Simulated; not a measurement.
# SrNiO3, a composed functional: a self-consistent calculation at fixed positions

Program: an electronic-structure code (development build), plane waves with its own PAW datasets. The cell is a known structure type with other elements put in, at an estimated volume. It was generated, and needn't be a real material.

## Input

Lengths are in Å, energies in eV and positions fractional. Keys for the starting density, mixing and convergence are left out.

```yaml
crystal:
  lattice:
    - [3.792822, 0.0, 0.0]
    - [0.0, 3.792822, 0.0]
    - [0.0, 0.0, 3.792822]
  atoms:
    - { symbol: Sr, position: [0.0, 0.0, 0.0] }
    - { symbol: Ni, position: [0.5, 0.5, 0.5], spin: 2.0 }
    - { symbol: O, position: [0.5, 0.5, 0.0] }
    - { symbol: O, position: [0.0, 0.5, 0.5] }
    - { symbol: O, position: [0.5, 0.0, 0.5] }
kpoints:
  mp_grid: { grid: [5, 5, 5], shift: [0, 0, 0] }
magnetization:
  spin_polarized: true
scf:
  occupations: { method: fermi_dirac }
hamiltonian:
  pseudopotentials: { kind: paw }
  xc:
    exchange: pbe
    correlation: pbe
    exx: { coeff: 0.384, omega: 0.126 }
basis:
  ecutwfc: 420
```

## Result

- Free energy: -11086.5674 eV per cell, -2217.3135 eV per atom (its zero depends on the PAW datasets)
- Energy extrapolated to zero smearing: -11086.5596 eV per cell
- Valence electrons: 46
- k-points at the start of the run: 10
- Spin: collinear
- Total spin moment of the cell: about 0.0 μB

Electrons near each atom are the smooth valence density's integral over a sphere (radii in Å: Sr 1.40, Ni 1.38, O 0.95). The spheres may overlap, only waves up to 11 Å⁻¹ are summed, and the values aren't ionic charges. The spin moments are the program's own, from other spheres that don't overlap.

| Atom | Electrons | Spin moment, μB |
|---|---|---|
| Sr 1 | 8.09 | 0.01 |
| Ni 2 | 18.68 | 1.25 |
| O 3 | 5.67 | -0.42 |
| O 4 | 5.67 | -0.42 |
| O 5 | 5.67 | -0.42 |

Long-wave Fourier components of the smooth valence density, as the integral over the cell of the density times exp(-iG·r), in electrons:

| h k l | d, Å | Re | Im |
|---|---|---|---|
| 0 0 1 | 3.793 | -13.7 | 0.00 |
| 0 1 0 | 3.793 | -13.7 | 0.00 |
| 1 0 0 | 3.793 | -13.7 | 0.00 |
| 0 1 1 | 2.682 | 12.4 | 0.00 |
| 0 1 -1 | 2.682 | 12.4 | 0.00 |
| 1 0 1 | 2.682 | 12.4 | 0.00 |
| 1 0 -1 | 2.682 | 12.4 | 0.00 |
| 1 1 0 | 2.682 | 12.4 | 0.00 |
| 1 -1 0 | 2.682 | 12.4 | 0.00 |
| 1 1 1 | 2.190 | 1.83 | 0.00 |
| 1 1 -1 | 2.190 | 1.83 | 0.00 |
| 1 -1 1 | 2.190 | 1.83 | 0.00 |
| 1 -1 -1 | 2.190 | 1.83 | 0.00 |
| 0 0 2 | 1.896 | 20.3 | 0.00 |

This state isn't known to be the ground state.
